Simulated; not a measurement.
# Se8Sm4Ru2K2, PBE: a self-consistent calculation at fixed positions

Program: an electronic-structure code (development build), plane waves with its own PAW datasets. The cell is a known structure type with other elements put in, then strained and with its atoms displaced. It was generated, and needn't be a real material.

## Input

Lengths are in Å, energies in eV and positions fractional. Keys for the starting density, mixing and convergence are left out.

```yaml
crystal:
  lattice:
    - [4.087057, -0.001095, 0.000437]
    - [2.045381, -6.913044, 0.00237]
    - [-0.001503, 0.004372, -14.051584]
  atoms:
    - { symbol: Se, position: [0.261206, 0.475598, 0.385781] }
    - { symbol: Se, position: [0.743849, 0.527879, 0.885608] }
    - { symbol: Se, position: [0.731105, 0.530566, 0.617781] }
    - { symbol: Se, position: [0.260643, 0.468224, 0.114679] }
    - { symbol: Sm, position: [0.372988, 0.26578, 0.939372] }
    - { symbol: Sm, position: [0.636463, 0.7334, 0.433493] }
    - { symbol: Sm, position: [0.642495, 0.733813, 0.0612] }
    - { symbol: Sm, position: [0.371647, 0.266325, 0.560565] }
    - { symbol: Se, position: [0.442621, 0.135016, 0.749608] }
    - { symbol: Se, position: [0.564138, 0.862749, 0.246329] }
    - { symbol: Se, position: [0.008515, 0.997533, 0.005759] }
    - { symbol: Se, position: [0.988819, 0.008621, 0.500197] }
    - { symbol: Ru, position: [0.836141, 0.319144, 0.750472] }
    - { symbol: Ru, position: [0.167822, 0.678242, 0.249835] }
    - { symbol: K, position: [0.106031, 0.781596, 0.749812] }
    - { symbol: K, position: [0.896793, 0.216371, 0.250447] }
kpoints:
  mp_grid: { grid: [5, 3, 2], shift: [0.5, 0.0, 0.5] }
magnetization:
  spin_polarized: false
scf:
  occupations: { method: fermi_dirac }
  lower_state_search: "off"
hamiltonian:
  pseudopotentials: { kind: paw }
  xc: pbe
basis:
  ecutwfc: 420
```

## Result

- Free energy: -91566.3903 eV per cell, -5722.8994 eV per atom (its zero depends on the PAW datasets)
- Energy extrapolated to zero smearing: -91564.8783 eV per cell
- Valence electrons: 242
- k-points at the start of the run: 15
- Spin: not polarised

Electrons near each atom are the smooth valence density's integral over a sphere (radii in Å: Se 1.40, Sm 1.40, Ru 1.40, K 1.40). The spheres may overlap, only waves up to 11 Å⁻¹ are summed, and the values aren't ionic charges.

| Atom | Electrons |
|---|---|
| Se 1 | 15.28 |
| Se 2 | 15.26 |
| Se 3 | 15.25 |
| Se 4 | 15.25 |
| Sm 5 | 13.75 |
| Sm 6 | 13.76 |
| Sm 7 | 13.77 |
| Sm 8 | 13.76 |
| Se 9 | 15.34 |
| Se 10 | 15.36 |
| Se 11 | 15.12 |
| Se 12 | 15.12 |
| Ru 13 | 15.34 |
| Ru 14 | 15.34 |
| K 15 | 7.87 |
| K 16 | 7.87 |

Long-wave Fourier components of the smooth valence density, as its integral over the cell times exp(-iG·r), in electrons:

| h k l | d, Å | Re | Im |
|---|---|---|---|
| 0 0 1 | 14.052 | 0.73 | -0.89 |
| 0 0 2 | 7.026 | 2.23 | -1.22 |
| 0 1 0 | 6.912 | -24.0 | -0.31 |
| 0 1 -1 | 6.204 | -45.9 | 1.19 |
| 0 1 1 | 6.201 | 46.1 | 0.46 |
| 0 1 -2 | 4.929 | 8.05 | 0.25 |
| 0 1 2 | 4.926 | 7.35 | -3.02 |
| 0 0 3 | 4.684 | 0.74 | -2.47 |
| 1 1 0 | 3.920 | -8.59 | 1.02 |
| 1 0 0 | 3.919 | -8.77 | 1.50 |
| 0 1 -3 | 3.879 | -4.97 | 2.80 |
| 0 1 3 | 3.876 | 2.64 | 0.78 |
| 1 1 -1 | 3.776 | -22.3 | -1.21 |
| 1 1 1 | 3.775 | 19.0 | -0.43 |

This state isn't known to be the ground state.
